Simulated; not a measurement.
# HfSi, PBEsol: a self-consistent calculation at fixed positions

Program: an electronic-structure code (development build), plane waves with its own PAW datasets. The system is an isolated atom, molecule or cluster in a periodic box.

## Input

Lengths are in Å, energies in eV and positions fractional. Keys for the starting density, mixing and convergence are left out.

```yaml
crystal:
  lattice:
    - [12.148349, 0.0, 0.0]
    - [0.0, 12.22496, 0.0]
    - [0.0, 0.0, 14.055904]
  atoms:
    - { symbol: Hf, position: [0.627289, 0.908756, 0.674033] }
    - { symbol: Si, position: [0.529403, 0.049089, 0.894878] }
kpoints:
  mp_grid: { grid: [1, 1, 1], shift: [0.0, 0.0, 0.0] }
magnetization:
  spin_polarized: false
scf:
  occupations: { method: gaussian, width: 0.0152 }
  lower_state_search: "off"
hamiltonian:
  pseudopotentials: { kind: paw }
  xc: pbesol
basis:
  ecutwfc: 420
```

## Result

- Free energy: -16207.7900 eV per cell, -8103.8950 eV per atom (its zero depends on the PAW datasets)
- Energy extrapolated to zero smearing: -16207.7814 eV per cell
- Valence electrons: 30
- k-points at the start of the run: 1
- Spin: not polarised

Electrons near each atom are the smooth valence density's integral over a sphere (radii in Å: Hf 1.40, Si 1.40). The spheres may overlap, only waves up to 11 Å⁻¹ are summed, and the values aren't ionic charges.

| Atom | Electrons |
|---|---|
| Hf 1 | 23.56 |
| Si 2 | 2.56 |

Long-wave Fourier components of the smooth valence density, as its integral over the cell times exp(-iG·r), in electrons:

| h k l | d, Å | Re | Im |
|---|---|---|---|
| 0 0 1 | 14.056 | -8.49 | 24.8 |
| 0 1 0 | 12.225 | 24.7 | 12.4 |
| 1 0 0 | 12.148 | -21.2 | 18.6 |
| 0 1 1 | 9.224 | -17.9 | 13.5 |
| 0 1 -1 | 9.224 | 4.38 | -27.3 |
| 1 0 1 | 9.191 | -10.9 | -24.8 |
| 1 0 -1 | 9.191 | 21.1 | 9.80 |
| 1 1 0 | 8.617 | -26.7 | 7.11 |
| 1 -1 0 | 8.617 | -8.27 | 23.4 |
| 1 1 1 | 7.346 | 2.63 | -23.6 |
| 1 1 -1 | 7.346 | 14.0 | 21.1 |
| 1 -1 1 | 7.346 | -20.8 | -17.2 |
| 1 -1 -1 | 7.346 | 20.1 | -4.78 |
| 0 0 2 | 7.028 | -13.0 | -16.1 |

This state isn't known to be the ground state.
